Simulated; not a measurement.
# Bi2EuCoO4, r2SCAN: a self-consistent calculation at fixed positions

Program: an electronic-structure code (development build), plane waves with its own PAW datasets. The cell is a known structure type with other elements put in, at an estimated volume. It was generated, and needn't be a real material.

## Input

Lengths are in Å, energies in eV and positions fractional. Keys for the starting density, mixing and convergence are left out.

```yaml
crystal:
  lattice:
    - [3.63321295, 0.0, 0.0]
    - [0.0, 3.63321295, 0.0]
    - [0.0, 0.0, 8.85365292]
  atoms:
    - { symbol: Bi, position: [0.5, 0.5, 0.7392] }
    - { symbol: Bi, position: [0.5, 0.5, 0.2608] }
    - { symbol: Eu, position: [0.0, 0.0, 0.0] }
    - { symbol: Co, position: [0.0, 0.0, 0.5] }
    - { symbol: O, position: [0.5, 0.0, 0.854] }
    - { symbol: O, position: [0.0, 0.5, 0.854] }
    - { symbol: O, position: [0.5, 0.0, 0.146] }
    - { symbol: O, position: [0.0, 0.5, 0.146] }
kpoints:
  mp_grid: { grid: [5, 5, 2], shift: [0.5, 0.5, 0.0] }
magnetization:
  spin_polarized: false
scf:
  occupations: { method: fermi_dirac }
  lower_state_search: standard
hamiltonian:
  pseudopotentials: { kind: paw }
  xc: r2scan
basis:
  ecutwfc: 500
```

## Result

- Free energy: -40997.7926 eV per cell, -5124.7241 eV per atom (its zero depends on the PAW datasets)
- Energy extrapolated to zero smearing: -40997.6790 eV per cell
- Valence electrons: 88
- k-points at the start of the run: 26 (the crystal's symmetry wasn't imposed)
- Spin: not polarised

Electrons near each atom are the smooth valence density's integral over a sphere (radii in Å: Bi 1.40, Eu 1.40, Co 1.39, O 0.95). The spheres may overlap, only waves up to 11 Å⁻¹ are summed, and the values aren't ionic charges.

| Atom | Electrons |
|---|---|
| Bi 1 | 13.12 |
| Bi 2 | 13.12 |
| Eu 3 | 15.24 |
| Co 4 | 16.05 |
| O 5 | 5.91 |
| O 6 | 5.91 |
| O 7 | 5.91 |
| O 8 | 5.91 |

Long-wave Fourier components of the smooth valence density, as its integral over the cell times exp(-iG·r), in electrons:

| h k l | d, Å | Re | Im |
|---|---|---|---|
| 0 0 1 | 8.854 | 11.6 | 0.00 |
| 0 0 2 | 4.427 | 0.58 | 0.00 |
| 0 1 0 | 3.633 | 6.35 | 0.00 |
| 1 0 0 | 3.633 | 6.35 | 0.00 |
| 0 1 1 | 3.361 | -1.33 | 0.00 |
| 0 1 -1 | 3.361 | -1.33 | 0.00 |
| 1 0 1 | 3.361 | -1.33 | 0.00 |
| 1 0 -1 | 3.361 | -1.33 | 0.00 |
| 0 0 3 | 2.951 | -16.3 | 0.00 |
| 0 1 2 | 2.808 | 35.8 | 0.00 |
| 0 1 -2 | 2.808 | 35.8 | 0.00 |
| 1 0 2 | 2.808 | 35.8 | 0.00 |
| 1 0 -2 | 2.808 | 35.8 | 0.00 |
| 1 1 0 | 2.569 | 16.7 | 0.00 |

This state isn't known to be the ground state.
